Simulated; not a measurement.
# Ni8Gd4, a composed functional: a self-consistent calculation at fixed positions

Program: an electronic-structure code (development build), plane waves with its own PAW datasets. The cell is a known structure type with other elements put in, then strained and with its atoms displaced. It was generated, and needn't be a real material.

## Input

Lengths are in Å, energies in eV and positions fractional. Keys for the starting density, mixing and convergence are left out.

```yaml
crystal:
  lattice:
    - [5.190094, -0.000274, 0.000296]
    - [-2.595284, 4.493953, 0.000363]
    - [0.000491, 0.00098, 8.626863]
  atoms:
    - { symbol: Ni, position: [0.932392, 0.945393, 0.998857] }
    - { symbol: Ni, position: [0.001187, 0.066382, 0.511727] }
    - { symbol: Ni, position: [0.817033, 0.616368, 0.243216] }
    - { symbol: Ni, position: [0.167211, 0.809535, 0.744992] }
    - { symbol: Ni, position: [0.316255, 0.153918, 0.249577] }
    - { symbol: Ni, position: [0.181924, 0.328289, 0.751017] }
    - { symbol: Ni, position: [0.865235, 0.182576, 0.214073] }
    - { symbol: Ni, position: [0.624317, 0.825624, 0.753408] }
    - { symbol: Gd, position: [0.303488, 0.657262, 0.078937] }
    - { symbol: Gd, position: [0.650668, 0.386867, 0.576347] }
    - { symbol: Gd, position: [0.289369, 0.637515, 0.452583] }
    - { symbol: Gd, position: [0.602383, 0.292534, 0.921137] }
kpoints:
  mp_grid: { grid: [4, 4, 2], shift: [0.0, 0.0, 0.0] }
magnetization:
  spin_polarized: false
scf:
  occupations: { method: fermi_dirac }
  lower_state_search: standard
hamiltonian:
  pseudopotentials: { kind: paw }
  xc: { exchange: r2scan, correlation: pbesol }
basis:
  ecutwfc: 500
```

## Result

- Free energy: -84197.2090 eV per cell, -7016.4341 eV per atom (its zero depends on the PAW datasets)
- Energy extrapolated to zero smearing: -84196.8209 eV per cell
- Valence electrons: 216
- k-points at the start of the run: 20
- Spin: not polarised

Electrons near each atom are the smooth valence density's integral over a sphere (radii in Å: Ni 1.38, Gd 1.40). The spheres may overlap, only waves up to 11 Å⁻¹ are summed, and the values aren't ionic charges.

| Atom | Electrons |
|---|---|
| Ni 1 | 17.61 |
| Ni 2 | 17.57 |
| Ni 3 | 17.59 |
| Ni 4 | 17.67 |
| Ni 5 | 17.55 |
| Ni 6 | 17.75 |
| Ni 7 | 17.67 |
| Ni 8 | 17.71 |
| Gd 9 | 16.02 |
| Gd 10 | 16.04 |
| Gd 11 | 16.04 |
| Gd 12 | 16.02 |

Long-wave Fourier components of the smooth valence density, as its integral over the cell times exp(-iG·r), in electrons:

| h k l | d, Å | Re | Im |
|---|---|---|---|
| 0 0 1 | 8.627 | 3.26 | 4.63 |
| 1 -1 0 | 4.495 | 18.8 | 4.45 |
| 1 0 0 | 4.494 | 17.0 | -5.69 |
| 0 1 0 | 4.494 | 8.02 | -3.46 |
| 0 0 2 | 4.313 | -27.5 | -13.9 |
| 1 0 1 | 3.986 | 7.22 | -2.21 |
| 1 -1 -1 | 3.986 | 7.29 | -3.88 |
| 1 -1 1 | 3.986 | -12.1 | 0.27 |
| 0 1 1 | 3.986 | -3.37 | 7.77 |
| 1 0 -1 | 3.986 | -11.9 | 20.0 |
| 0 1 -1 | 3.985 | 20.9 | 2.26 |
| 1 0 2 | 3.112 | 6.30 | -2.11 |
| 0 1 2 | 3.112 | 3.40 | 3.59 |
| 1 -1 -2 | 3.112 | -0.93 | 6.45 |

This state isn't known to be the ground state.
